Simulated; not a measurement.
# ScSnNi2, HSE06: a self-consistent calculation at fixed positions

Program: an electronic-structure code (development build), plane waves with its own PAW datasets. The cell is a known structure type with other elements put in, then strained and with its atoms displaced. It was generated, and needn't be a real material.

## Input

Lengths are in Å, energies in eV and positions fractional. Keys for the starting density, mixing and convergence are left out.

```yaml
crystal:
  lattice:
    - [0.081974, 3.035475, 3.07912]
    - [3.110749, -0.002318, 3.163412]
    - [3.108091, 3.117109, 0.000339]
  atoms:
    - { symbol: Sc, position: [0.528781, 0.434217, 0.60962] }
    - { symbol: Sn, position: [0.992008, 0.028003, 0.032549] }
    - { symbol: Ni, position: [0.247617, 0.296772, 0.297502], spin: 2.0 }
    - { symbol: Ni, position: [0.644774, 0.80865, 0.701393], spin: 2.0 }
kpoints:
  mp_grid: { grid: [3, 3, 3], shift: [0, 0, 0] }
magnetization:
  spin_polarized: true
scf:
  occupations: { method: fermi_dirac, width: 0.0306 }
hamiltonian:
  pseudopotentials: { kind: paw }
  xc: hse06
basis:
  ecutwfc: 420
```

## Result

The hybrid ran on the mesh above. Its free energy and density were then corrected to a 5×5×5 mesh, by adding the change that a PBE run showed between the two meshes.

- Free energy: -19840.5622 eV per cell, -4960.1405 eV per atom (its zero depends on the PAW datasets)
- Valence electrons: 61
- k-points at the start of the run: 14
- Spin: collinear
- Total spin moment of the cell: about -0.2 μB

Electrons near each atom are the smooth valence density's integral over a sphere (radii in Å: Sc 1.40, Sn 1.40, Ni 1.38). The spheres may overlap, only waves up to 11 Å⁻¹ are summed, and the values aren't ionic charges. The spin moments are the program's own, from other spheres that don't overlap.

| Atom | Electrons | Spin moment, μB |
|---|---|---|
| Sc 1 | 10.01 | -0.02 |
| Sn 2 | 12.67 | -0.01 |
| Ni 3 | 17.98 | -0.04 |
| Ni 4 | 18.20 | -0.06 |

Long-wave Fourier components of the smooth valence density, as the integral over the cell of the density times exp(-iG·r), in electrons:

| h k l | d, Å | Re | Im |
|---|---|---|---|
| 0 1 0 | 3.599 | 3.68 | -4.97 |
| 1 1 1 | 3.597 | 18.9 | 0.35 |
| 0 0 1 | 3.596 | -5.19 | 2.68 |
| 1 0 0 | 3.471 | -6.58 | -1.35 |
| 1 1 0 | 3.119 | -12.1 | 0.24 |
| 1 0 1 | 3.076 | -8.79 | -13.8 |
| 0 1 1 | 3.067 | -11.4 | 3.78 |
| 0 1 -1 | 2.221 | 28.4 | -2.80 |
| 1 2 1 | 2.218 | 28.3 | -9.23 |
| 1 1 2 | 2.201 | 21.2 | -6.88 |
| 2 1 1 | 2.160 | 21.9 | 0.48 |
| 1 0 -1 | 2.157 | 30.6 | 11.0 |
| 1 -1 0 | 2.144 | 25.5 | 11.7 |
| 1 2 0 | 1.900 | 6.35 | -5.32 |

This state isn't known to be the ground state. The atoms' spin moments are those before the correction to the finer mesh.
